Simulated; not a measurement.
# Cd2Sr, r2SCAN: a self-consistent calculation at fixed positions

Program: an electronic-structure code (development build), plane waves with its own PAW datasets. The cell is a known structure type with other elements put in, at an estimated volume. It was generated, and needn't be a real material.

## Input

Lengths are in Å, energies in eV and positions fractional. Keys for the starting density, mixing and convergence are left out.

```yaml
crystal:
  lattice:
    - [2.614966, 4.529251, 0.0]
    - [-2.614966, 4.529251, 0.0]
    - [0.0, 0.0, 3.359469]
  atoms:
    - { symbol: Cd, position: [0.3333, 0.3334, 0.5] }
    - { symbol: Cd, position: [0.6666, 0.6667, 0.5] }
    - { symbol: Sr, position: [0.0, 0.0, 0.0] }
kpoints:
  mp_grid: { grid: [4, 4, 5], shift: [0.0, 0.0, 0.5] }
magnetization:
  spin_polarized: false
scf:
  occupations: { method: fermi_dirac }
  lower_state_search: "off"
hamiltonian:
  pseudopotentials: { kind: paw }
  xc: r2scan
basis:
  ecutwfc: 500
```

## Result

- Free energy: -20092.3443 eV per cell, -6697.4481 eV per atom (its zero depends on the PAW datasets)
- Energy extrapolated to zero smearing: -20092.3178 eV per cell
- Valence electrons: 50
- k-points at the start of the run: 21
- Spin: not polarised

Electrons near each atom are the smooth valence density's integral over a sphere (radii in Å: Cd 1.40, Sr 1.40). The spheres may overlap, only waves up to 11 Å⁻¹ are summed, and the values aren't ionic charges.

| Atom | Electrons |
|---|---|
| Cd 1 | 18.76 |
| Cd 2 | 18.76 |
| Sr 3 | 8.07 |

Long-wave Fourier components of the smooth valence density, as the integral over the cell of the density times exp(-iG·r), in electrons:

| h k l | d, Å | Re | Im |
|---|---|---|---|
| 0 1 0 | 4.529 | -9.90 | 0.01 |
| 1 0 0 | 4.529 | -9.90 | -0.01 |
| 1 1 0 | 4.529 | -9.90 | 0.00 |
| 0 0 1 | 3.360 | -23.8 | 0.00 |
| 0 1 1 | 2.698 | 16.5 | 0.00 |
| 0 1 -1 | 2.698 | 16.5 | 0.00 |
| 1 0 1 | 2.698 | 16.5 | 0.00 |
| 1 0 -1 | 2.698 | 16.5 | 0.00 |
| 1 1 1 | 2.698 | 16.5 | 0.00 |
| 1 1 -1 | 2.698 | 16.5 | 0.00 |
| 1 -1 0 | 2.615 | 27.9 | 0.02 |
| 1 2 0 | 2.615 | 27.9 | -0.01 |
| 2 1 0 | 2.615 | 27.9 | 0.01 |
| 0 2 0 | 2.265 | -7.49 | 0.01 |

This state isn't known to be the ground state.
